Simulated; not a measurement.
# N8Be4Si4, PBE: a self-consistent calculation at fixed positions

Program: an electronic-structure code (development build), plane waves with its own PAW datasets. The cell is disordered. It was generated, and needn't be a real material.

## Input

Lengths are in Å, energies in eV and positions fractional. Keys for the starting density, mixing and convergence are left out.

```yaml
crystal:
  lattice:
    - [5.345025, -0.269662, 0.089277]
    - [0.487677, 5.248812, -0.255854]
    - [-0.059113, -0.214815, 5.398251]
  atoms:
    - { symbol: "N", position: [0.781724, 0.909944, 0.05295] }
    - { symbol: "N", position: [0.994757, 0.004218, 0.315845] }
    - { symbol: "N", position: [0.486257, 0.580836, 0.58226] }
    - { symbol: "N", position: [0.517198, 0.167057, 0.079097] }
    - { symbol: Be, position: [0.422429, 0.730098, 0.943402] }
    - { symbol: Be, position: [0.79979, 0.585327, 0.799155] }
    - { symbol: Be, position: [0.249105, 0.99596, 0.68977] }
    - { symbol: Be, position: [0.705667, 0.293016, 0.395045] }
    - { symbol: "N", position: [0.848742, 0.649758, 0.428024] }
    - { symbol: "N", position: [0.137313, 0.625189, 0.625342] }
    - { symbol: "N", position: [0.541, 0.304045, 0.771698] }
    - { symbol: "N", position: [0.14764, 0.676868, 0.246118] }
    - { symbol: Si, position: [0.268353, 0.290868, 0.390914] }
    - { symbol: Si, position: [0.514198, 0.886325, 0.348139] }
    - { symbol: Si, position: [0.973548, 0.288888, 0.04887] }
    - { symbol: Si, position: [0.814288, 0.997444, 0.67503] }
kpoints:
  mp_grid: { grid: [4, 4, 4], shift: [0.0, 0.5, 0.5] }
magnetization:
  spin_polarized: false
scf:
  occupations: { method: fermi_dirac }
  lower_state_search: "off"
hamiltonian:
  pseudopotentials: { kind: paw }
  xc: pbe
basis:
  ecutwfc: 420
```

## Result

- Free energy: -5961.1088 eV per cell, -372.5693 eV per atom (its zero depends on the PAW datasets)
- Energy extrapolated to zero smearing: -5961.0065 eV per cell
- Valence electrons: 64
- k-points at the start of the run: 32
- Spin: not polarised

Electrons near each atom are the smooth valence density's integral over a sphere (radii in Å: N 1.02, Be 1.31, Si 1.40). The spheres may overlap, only waves up to 11 Å⁻¹ are summed, and the values aren't ionic charges.

| Atom | Electrons |
|---|---|
| N 1 | 4.68 |
| N 2 | 4.69 |
| N 3 | 4.75 |
| N 4 | 4.62 |
| Be 5 | 1.77 |
| Be 6 | 2.21 |
| Be 7 | 1.98 |
| Be 8 | 2.32 |
| N 9 | 4.67 |
| N 10 | 4.62 |
| N 11 | 4.63 |
| N 12 | 4.52 |
| Si 13 | 3.69 |
| Si 14 | 3.78 |
| Si 15 | 3.34 |
| Si 16 | 3.74 |

Long-wave Fourier components of the smooth valence density, as the integral over the cell of the density times exp(-iG·r), in electrons:

| h k l | d, Å | Re | Im |
|---|---|---|---|
| 0 0 1 | 5.381 | -6.06 | -4.32 |
| 1 0 0 | 5.348 | -0.06 | 3.41 |
| 0 1 0 | 5.252 | 0.32 | 4.38 |
| 0 1 -1 | 3.939 | 5.08 | -0.57 |
| 1 1 0 | 3.829 | 2.91 | 13.2 |
| 1 0 1 | 3.815 | -3.42 | -3.38 |
| 1 0 -1 | 3.772 | -2.44 | 10.9 |
| 1 -1 0 | 3.670 | 0.95 | -2.75 |
| 0 1 1 | 3.601 | 10.2 | -13.3 |
| 1 1 -1 | 3.207 | -2.93 | 0.38 |
| 1 -1 1 | 3.137 | -2.05 | 1.12 |
| 1 1 1 | 3.039 | -1.91 | 5.85 |
| 1 -1 -1 | 2.938 | -3.14 | 0.83 |
| 0 0 2 | 2.691 | -0.64 | -3.82 |

This state isn't known to be the ground state.
